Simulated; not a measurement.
# K2PtCl6, PBE: a self-consistent calculation at fixed positions

Program: an electronic-structure code (development build), plane waves with its own PAW datasets. The cell matches entry 2105525 of the Crystallography Open Database, at 1.029 times its volume per atom.

## Input

Lengths are in Å, energies in eV and positions fractional. Keys for the starting density, mixing and convergence are left out.

```yaml
crystal:
  lattice:
    - [0.0, 4.88306, 4.88306]
    - [4.88306, 0.0, 4.88306]
    - [4.88306, 4.88306, 0.0]
  atoms:
    - { symbol: K, position: [0.25, 0.25, 0.25] }
    - { symbol: K, position: [0.75, 0.75, 0.75] }
    - { symbol: Pt, position: [0.0, 0.0, 0.0] }
    - { symbol: Cl, position: [0.76074, 0.23926, 0.23926] }
    - { symbol: Cl, position: [0.23926, 0.76074, 0.23926] }
    - { symbol: Cl, position: [0.23926, 0.76074, 0.76074] }
    - { symbol: Cl, position: [0.76074, 0.23926, 0.76074] }
    - { symbol: Cl, position: [0.23926, 0.23926, 0.76074] }
    - { symbol: Cl, position: [0.76074, 0.76074, 0.23926] }
kpoints:
  mp_grid: { grid: [3, 3, 3], shift: [0.0, 0.0, 0.0] }
magnetization:
  spin_polarized: false
scf:
  occupations: { method: gaussian, width: 0.0387 }
  lower_state_search: "off"
hamiltonian:
  pseudopotentials: { kind: paw }
  xc: pbe
basis:
  ecutwfc: 420
```

## Result

- Free energy: -22086.5185 eV per cell, -2454.0576 eV per atom (its zero depends on the PAW datasets)
- Energy extrapolated to zero smearing: -22086.5185 eV per cell
- Valence electrons: 78
- k-points at the start of the run: 4
- Spin: not polarised

Electrons near each atom are the smooth valence density's integral over a sphere (radii in Å: K 1.40, Pt 1.40, Cl 1.28). The spheres may overlap, only waves up to 11 Å⁻¹ are summed, and the values aren't ionic charges.

| Atom | Electrons |
|---|---|
| K 1 | 7.80 |
| K 2 | 7.80 |
| Pt 3 | 17.15 |
| Cl 4 | 6.23 |
| Cl 5 | 6.23 |
| Cl 6 | 6.23 |
| Cl 7 | 6.23 |
| Cl 8 | 6.23 |
| Cl 9 | 6.23 |

Long-wave Fourier components of the smooth valence density, as its integral over the cell times exp(-iG·r), in electrons:

| h k l | d, Å | Re | Im |
|---|---|---|---|
| 0 0 1 | 5.638 | 17.6 | 0.00 |
| 0 1 0 | 5.638 | 17.6 | 0.00 |
| 1 0 0 | 5.638 | 17.6 | 0.00 |
| 1 1 1 | 5.638 | 17.6 | 0.00 |
| 0 1 1 | 4.883 | 11.6 | 0.00 |
| 1 0 1 | 4.883 | 11.6 | 0.00 |
| 1 1 0 | 4.883 | 11.6 | 0.00 |
| 1 2 1 | 3.453 | 14.9 | 0.00 |
| 2 1 1 | 3.453 | 14.9 | 0.00 |
| 0 1 -1 | 3.453 | 14.9 | 0.00 |
| 1 0 -1 | 3.453 | 14.9 | 0.00 |
| 1 1 2 | 3.453 | 14.9 | 0.00 |
| 1 -1 0 | 3.453 | 14.9 | 0.00 |
| 0 1 2 | 2.945 | 10.1 | 0.00 |

This state isn't known to be the ground state.
